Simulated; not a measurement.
# Re12F24, r2SCAN: a self-consistent calculation at fixed positions

Program: an electronic-structure code (development build), plane waves with its own PAW datasets. The cell is a slab in vacuum. It was generated, and needn't be a real material.

## Input

Lengths are in Å, energies in eV and positions fractional. Keys for the starting density, mixing and convergence are left out.

```yaml
crystal:
  lattice:
    - [5.261509, 0.0, 0.0]
    - [-1.415874, 3.589435, 0.0]
    - [0.0, 0.0, 36.79526701]
  atoms:
    - { symbol: Re, position: [0.200049, 0.344282, 0.39040911] }
    - { symbol: Re, position: [0.178005, 0.324189, 0.57996968] }
    - { symbol: Re, position: [0.171423, 0.351262, 0.76573794] }
    - { symbol: Re, position: [0.320261, 0.694958, 0.29874772] }
    - { symbol: Re, position: [0.275363, 0.636373, 0.48796625] }
    - { symbol: Re, position: [0.290166, 0.599383, 0.67456445] }
    - { symbol: Re, position: [0.801025, 0.684948, 0.27289324] }
    - { symbol: Re, position: [0.788542, 0.625103, 0.44783726] }
    - { symbol: Re, position: [0.752691, 0.630238, 0.63657898] }
    - { symbol: Re, position: [0.723698, 0.3506, 0.35922951] }
    - { symbol: Re, position: [0.702577, 0.343829, 0.54415332] }
    - { symbol: Re, position: [0.71962, 0.347341, 0.73304261] }
    - { symbol: F, position: [0.03883, 0.189204, 0.33784717] }
    - { symbol: F, position: [0.015771, 0.187293, 0.52542544] }
    - { symbol: F, position: [0.020539, 0.152868, 0.70504887] }
    - { symbol: F, position: [0.458941, 0.811178, 0.24632567] }
    - { symbol: F, position: [0.435425, 0.779203, 0.43363098] }
    - { symbol: F, position: [0.439663, 0.810032, 0.61255156] }
    - { symbol: F, position: [0.991673, 0.838975, 0.3221789] }
    - { symbol: F, position: [0.962824, 0.829542, 0.50907223] }
    - { symbol: F, position: [0.939239, 0.775718, 0.69895693] }
    - { symbol: F, position: [0.49943, 0.156734, 0.23100797] }
    - { symbol: F, position: [0.533508, 0.174277, 0.41426763] }
    - { symbol: F, position: [0.524422, 0.17764, 0.60322686] }
    - { symbol: F, position: [0.037858, 0.2259, 0.2658255] }
    - { symbol: F, position: [0.019094, 0.244006, 0.44612534] }
    - { symbol: F, position: [0.990714, 0.257231, 0.63465126] }
    - { symbol: F, position: [0.510498, 0.734902, 0.35972424] }
    - { symbol: F, position: [0.473945, 0.762519, 0.54150313] }
    - { symbol: F, position: [0.475814, 0.744117, 0.72211943] }
    - { symbol: F, position: [0.944449, 0.708428, 0.39845777] }
    - { symbol: F, position: [0.966829, 0.736888, 0.58173022] }
    - { symbol: F, position: [0.984761, 0.734549, 0.76899203] }
    - { symbol: F, position: [0.525373, 0.283768, 0.30695503] }
    - { symbol: F, position: [0.537871, 0.277216, 0.48704845] }
    - { symbol: F, position: [0.510997, 0.2451, 0.67584305] }
kpoints:
  mp_grid: { grid: [4, 5, 1], shift: [0.0, 0.0, 0.0] }
magnetization:
  spin_polarized: false
scf:
  occupations: { method: fermi_dirac, width: 0.0126 }
  lower_state_search: "off"
hamiltonian:
  pseudopotentials: { kind: paw }
  xc: r2scan
efield:
  axis: 3
  dipole_correction: true
  amplitude: -0.02
basis:
  ecutwfc: 500
```

## Result

- Free energy: -149903.4176 eV per cell, -4163.9838 eV per atom (its zero depends on the PAW datasets)
- Energy extrapolated to zero smearing: -149903.4083 eV per cell
- Valence electrons: 348
- k-points at the start of the run: 11
- Spin: not polarised

Electrons near each atom are the smooth valence density's integral over a sphere (radii in Å: Re 1.40, F 0.96). The spheres may overlap, only waves up to 11 Å⁻¹ are summed, and the values aren't ionic charges.

| Atom | Electrons |
|---|---|
| Re 1 | 13.54 |
| Re 2 | 13.52 |
| Re 3 | 13.32 |
| Re 4 | 13.57 |
| Re 5 | 13.43 |
| Re 6 | 13.66 |
| Re 7 | 13.60 |
| Re 8 | 13.65 |
| Re 9 | 13.51 |
| Re 10 | 13.65 |
| Re 11 | 13.55 |
| Re 12 | 13.49 |
| F 13 | 7.02 |
| F 14 | 6.99 |
| F 15 | 7.03 |
| F 16 | 6.90 |
| F 17 | 6.84 |
| F 18 | 7.03 |
| F 19 | 7.03 |
| F 20 | 6.94 |
| F 21 | 7.03 |
| F 22 | 6.82 |
| F 23 | 6.84 |
| F 24 | 7.04 |
| F 25 | 6.75 |
| F 26 | 6.77 |
| F 27 | 6.77 |
| F 28 | 6.78 |
| F 29 | 6.77 |
| F 30 | 6.80 |
| F 31 | 6.86 |
| F 32 | 6.79 |
| F 33 | 6.77 |
| F 34 | 6.82 |
| F 35 | 6.77 |
| F 36 | 6.78 |

Long-wave Fourier components of the smooth valence density, as its integral over the cell times exp(-iG·r), in electrons:

| h k l | d, Å | Re | Im |
|---|---|---|---|
| 0 0 1 | 36.795 | -195 | 5.22 |
| 0 0 2 | 18.398 | -35.0 | 4.60 |
| 0 0 3 | 12.265 | 58.3 | -6.14 |
| 0 0 4 | 9.199 | 29.0 | -6.87 |
| 0 0 5 | 7.359 | -23.8 | 6.63 |
| 0 0 6 | 6.133 | -27.5 | 4.97 |
| 0 0 7 | 5.256 | 14.0 | -1.01 |
| 1 0 0 | 4.894 | 3.65 | 3.48 |
| 1 0 1 | 4.852 | 2.94 | 9.77 |
| 1 0 -1 | 4.852 | -5.33 | -18.6 |
| 1 0 2 | 4.730 | 0.14 | 8.23 |
| 1 0 -2 | 4.730 | -1.13 | -5.57 |
| 0 0 8 | 4.599 | 16.1 | -8.42 |
| 1 0 3 | 4.546 | -4.07 | -10.1 |

This state isn't known to be the ground state.
